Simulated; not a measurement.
# P8Ba6, a composed functional: a self-consistent calculation at fixed positions

Program: an electronic-structure code (development build), plane waves with its own PAW datasets. The cell matches entry 1537252 of the Crystallography Open Database, at 0.973 times its volume per atom.

## Input

Lengths are in Å, energies in eV and positions fractional. Keys for the starting density, mixing and convergence are left out.

```yaml
crystal:
  lattice:
    - [0.0, 9.03506243, 3.04702972]
    - [7.35795745, 0.0, 3.04702972]
    - [7.35795745, 9.03506243, 0.0]
  atoms:
    - { symbol: P, position: [0.5986, 0.4442, 0.2492] }
    - { symbol: P, position: [0.4442, 0.5986, 0.708] }
    - { symbol: P, position: [0.542, 0.0008, 0.8058] }
    - { symbol: P, position: [0.0008, 0.542, 0.6514] }
    - { symbol: P, position: [0.6707, 0.8223, 0.3341] }
    - { symbol: P, position: [0.8223, 0.6707, 0.1729] }
    - { symbol: P, position: [0.0771, 0.9159, 0.4277] }
    - { symbol: P, position: [0.9159, 0.0771, 0.5793] }
    - { symbol: Ba, position: [0.84172, 0.16984, 0.3208] }
    - { symbol: Ba, position: [0.16984, 0.84172, 0.66764] }
    - { symbol: Ba, position: [0.58236, 0.9292, 0.08016] }
    - { symbol: Ba, position: [0.9292, 0.58236, 0.40828] }
    - { symbol: Ba, position: [0.25, 0.25, 0.75] }
    - { symbol: Ba, position: [0.5, 0.5, 0.0] }
kpoints:
  mp_grid: { grid: [4, 4, 4], shift: [0.0, 0.0, 0.0] }
magnetization:
  spin_polarized: false
scf:
  occupations: { method: fermi_dirac }
  lower_state_search: "off"
hamiltonian:
  pseudopotentials: { kind: paw }
  xc:
    exchange: { pbe: { weight: 1.0, kappa: 1.175, mu: 0.2391 } }
    correlation: pbe
basis:
  ecutwfc: 420
```

## Result

- Free energy: -41960.1747 eV per cell, -2997.1553 eV per atom (its zero depends on the PAW datasets)
- Energy extrapolated to zero smearing: -41960.1676 eV per cell
- Valence electrons: 100
- k-points at the start of the run: 18
- Spin: not polarised

Electrons near each atom are the smooth valence density's integral over a sphere (radii in Å: P 1.39, Ba 1.40). The spheres may overlap, only waves up to 11 Å⁻¹ are summed, and the values aren't ionic charges.

| Atom | Electrons |
|---|---|
| P 1 | 4.60 |
| P 2 | 4.60 |
| P 3 | 4.60 |
| P 4 | 4.60 |
| P 5 | 4.71 |
| P 6 | 4.71 |
| P 7 | 4.71 |
| P 8 | 4.71 |
| Ba 9 | 7.42 |
| Ba 10 | 7.42 |
| Ba 11 | 7.42 |
| Ba 12 | 7.42 |
| Ba 13 | 7.42 |
| Ba 14 | 7.42 |

Long-wave Fourier components of the smooth valence density, as its integral over the cell times exp(-iG·r), in electrons:

| h k l | d, Å | Re | Im |
|---|---|---|---|
| 1 1 2 | 5.705 | 4.70 | 0.00 |
| 1 -1 0 | 5.705 | 4.70 | 0.00 |
| 0 0 1 | 5.375 | -7.91 | -0.18 |
| 0 1 0 | 5.375 | 0.18 | 7.91 |
| 1 0 0 | 5.375 | 0.18 | 7.91 |
| 1 1 1 | 5.375 | -7.91 | 0.18 |
| 2 0 2 | 4.518 | 9.57 | 0.00 |
| 1 0 2 | 4.113 | -6.03 | 5.84 |
| 1 -1 1 | 4.113 | 5.84 | 6.03 |
| 2 0 1 | 4.113 | 5.84 | -6.03 |
| 2 1 2 | 4.113 | -6.03 | -5.84 |
| 2 1 3 | 3.850 | -11.4 | 0.00 |
| 2 -1 1 | 3.850 | 11.4 | 0.00 |
| 0 2 1 | 3.739 | 3.71 | 4.54 |

This state isn't known to be the ground state.
